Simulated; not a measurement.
# Cl7Zn2Rb3, a composed functional: a self-consistent calculation at fixed positions

Program: an electronic-structure code (development build), plane waves with its own PAW datasets. The cell is a known structure type with other elements put in, at an estimated volume, with no exact symmetry. It was generated, and needn't be a real material.

## Input

Lengths are in Å, energies in eV and positions fractional. Keys for the starting density, mixing and convergence are left out.

```yaml
crystal:
  lattice:
    - [-0.15295153, 5.14967933, -0.02918895]
    - [5.17226097, -0.15295153, -0.10609104]
    - [2.7842306, 2.57390793, -13.41893574]
  atoms:
    - { symbol: Cl, position: [0.001, 0.043313, 0.993093] }
    - { symbol: Zn, position: [0.363184, 0.419041, 0.220856] }
    - { symbol: Zn, position: [0.602389, 0.585586, 0.795053] }
    - { symbol: Cl, position: [0.63387, 0.085407, 0.802476] }
    - { symbol: Cl, position: [0.105571, 0.558011, 0.817269] }
    - { symbol: Cl, position: [0.385834, 0.843796, 0.170744] }
    - { symbol: Cl, position: [0.940929, 0.387911, 0.17649] }
    - { symbol: Cl, position: [0.283205, 0.261172, 0.396113] }
    - { symbol: Cl, position: [0.712736, 0.60234, 0.626284] }
    - { symbol: Rb, position: [0.503733, 0.532643, 0.001932] }
    - { symbol: Rb, position: [0.176246, 0.19116, 0.641988] }
    - { symbol: Rb, position: [0.854475, 0.817501, 0.339553] }
kpoints:
  mp_grid: { grid: [4, 4, 2], shift: [0.5, 0.5, 0.0] }
magnetization:
  spin_polarized: false
scf:
  occupations: { method: fermi_dirac }
  lower_state_search: "off"
hamiltonian:
  pseudopotentials: { kind: paw }
  xc: { exchange: { rpbe: 0.44, pbe: 0.56 }, correlation: pbe }
basis:
  ecutwfc: 420
```

## Result

- Free energy: -24036.3881 eV per cell, -2003.0323 eV per atom (its zero depends on the PAW datasets)
- Energy extrapolated to zero smearing: -24036.3395 eV per cell
- Valence electrons: 100
- k-points at the start of the run: 16
- Spin: not polarised

Electrons near each atom are the smooth valence density's integral over a sphere (radii in Å: Cl 1.28, Zn 1.40, Rb 1.40). The spheres may overlap, only waves up to 11 Å⁻¹ are summed, and the values aren't ionic charges.

| Atom | Electrons |
|---|---|
| Cl 1 | 6.16 |
| Zn 2 | 11.26 |
| Zn 3 | 10.99 |
| Cl 4 | 6.20 |
| Cl 5 | 6.19 |
| Cl 6 | 6.28 |
| Cl 7 | 6.21 |
| Cl 8 | 6.22 |
| Cl 9 | 6.24 |
| Rb 10 | 7.47 |
| Rb 11 | 7.46 |
| Rb 12 | 7.45 |

Long-wave Fourier components of the smooth valence density, as its integral over the cell times exp(-iG·r), in electrons:

| h k l | d, Å | Re | Im |
|---|---|---|---|
| 0 0 1 | 13.342 | 12.1 | 0.72 |
| 0 0 2 | 6.671 | -24.9 | -0.23 |
| 0 1 1 | 5.108 | -9.36 | 1.83 |
| 1 0 1 | 5.062 | -19.3 | -1.86 |
| 1 0 0 | 5.037 | -9.28 | -3.13 |
| 0 1 0 | 5.029 | -19.7 | -2.11 |
| 0 1 2 | 4.548 | 8.05 | 0.98 |
| 1 0 2 | 4.478 | 2.05 | -0.55 |
| 0 0 3 | 4.447 | -3.52 | 0.14 |
| 1 0 -1 | 4.427 | 8.39 | 3.49 |
| 0 1 -1 | 4.386 | -0.76 | 4.98 |
| 0 1 3 | 3.790 | 15.4 | -5.21 |
| 1 -1 0 | 3.757 | 28.6 | 5.64 |
| 1 0 3 | 3.728 | 16.5 | 4.73 |

This state isn't known to be the ground state.
